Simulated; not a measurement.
# Pb2I2F2, a composed functional: a self-consistent calculation at fixed positions

Program: an electronic-structure code (development build), plane waves with its own PAW datasets. The cell is a known structure type with other elements put in, at an estimated volume. It was generated, and needn't be a real material.

## Input

Lengths are in Å, energies in eV and positions fractional. Keys for the starting density, mixing and convergence are left out.

```yaml
crystal:
  lattice:
    - [4.467147, 0.0, 0.0]
    - [0.0, 4.467147, 0.0]
    - [0.0, 0.0, 8.111399]
  atoms:
    - { symbol: Pb, position: [0.0, 0.5, 0.195] }
    - { symbol: Pb, position: [0.5, 0.0, 0.805] }
    - { symbol: I, position: [0.0, 0.5, 0.65] }
    - { symbol: I, position: [0.5, 0.0, 0.35] }
    - { symbol: F, position: [0.5, 0.5, 0.0] }
    - { symbol: F, position: [0.0, 0.0, 0.0] }
kpoints:
  mp_grid: { grid: [4, 4, 3], shift: [0.5, 0.5, 0.0] }
magnetization:
  spin_polarized: false
scf:
  occupations: { method: fermi_dirac }
  lower_state_search: "off"
hamiltonian:
  pseudopotentials: { kind: paw }
  xc:
    exchange: { pbe: { weight: 1.0, kappa: 0.505, mu: 0.2741 } }
    correlation: pbe
basis:
  ecutwfc: 420
```

## Result

- Free energy: -40663.6241 eV per cell, -6777.2707 eV per atom (its zero depends on the PAW datasets)
- Energy extrapolated to zero smearing: -40663.6241 eV per cell
- Valence electrons: 76
- k-points at the start of the run: 6
- Spin: not polarised

Electrons near each atom are the smooth valence density's integral over a sphere (radii in Å: Pb 1.40, I 1.40, F 0.96). The spheres may overlap, only waves up to 11 Å⁻¹ are summed, and the values aren't ionic charges.

| Atom | Electrons |
|---|---|
| Pb 1 | 11.69 |
| Pb 2 | 11.69 |
| I 3 | 15.08 |
| I 4 | 15.08 |
| F 5 | 6.62 |
| F 6 | 6.62 |

Long-wave Fourier components of the smooth valence density, as its integral over the cell times exp(-iG·r), in electrons:

| h k l | d, Å | Re | Im |
|---|---|---|---|
| 0 0 1 | 8.111 | 3.71 | 0.00 |
| 0 0 2 | 4.056 | -9.91 | 0.00 |
| 0 1 1 | 3.913 | 0.00 | -2.51 |
| 0 1 -1 | 3.913 | 0.00 | 2.51 |
| 1 0 1 | 3.913 | 0.00 | 2.51 |
| 1 0 -1 | 3.913 | 0.00 | -2.51 |
| 1 1 0 | 3.159 | -25.4 | 0.00 |
| 1 -1 0 | 3.159 | -25.4 | 0.00 |
| 0 1 2 | 3.003 | 0.00 | 28.7 |
| 0 1 -2 | 3.003 | 0.00 | -28.7 |
| 1 0 2 | 3.003 | 0.00 | -28.7 |
| 1 0 -2 | 3.003 | 0.00 | 28.7 |
| 1 1 1 | 2.943 | 17.7 | 0.00 |
| 1 1 -1 | 2.943 | 17.7 | 0.00 |

This state isn't known to be the ground state.
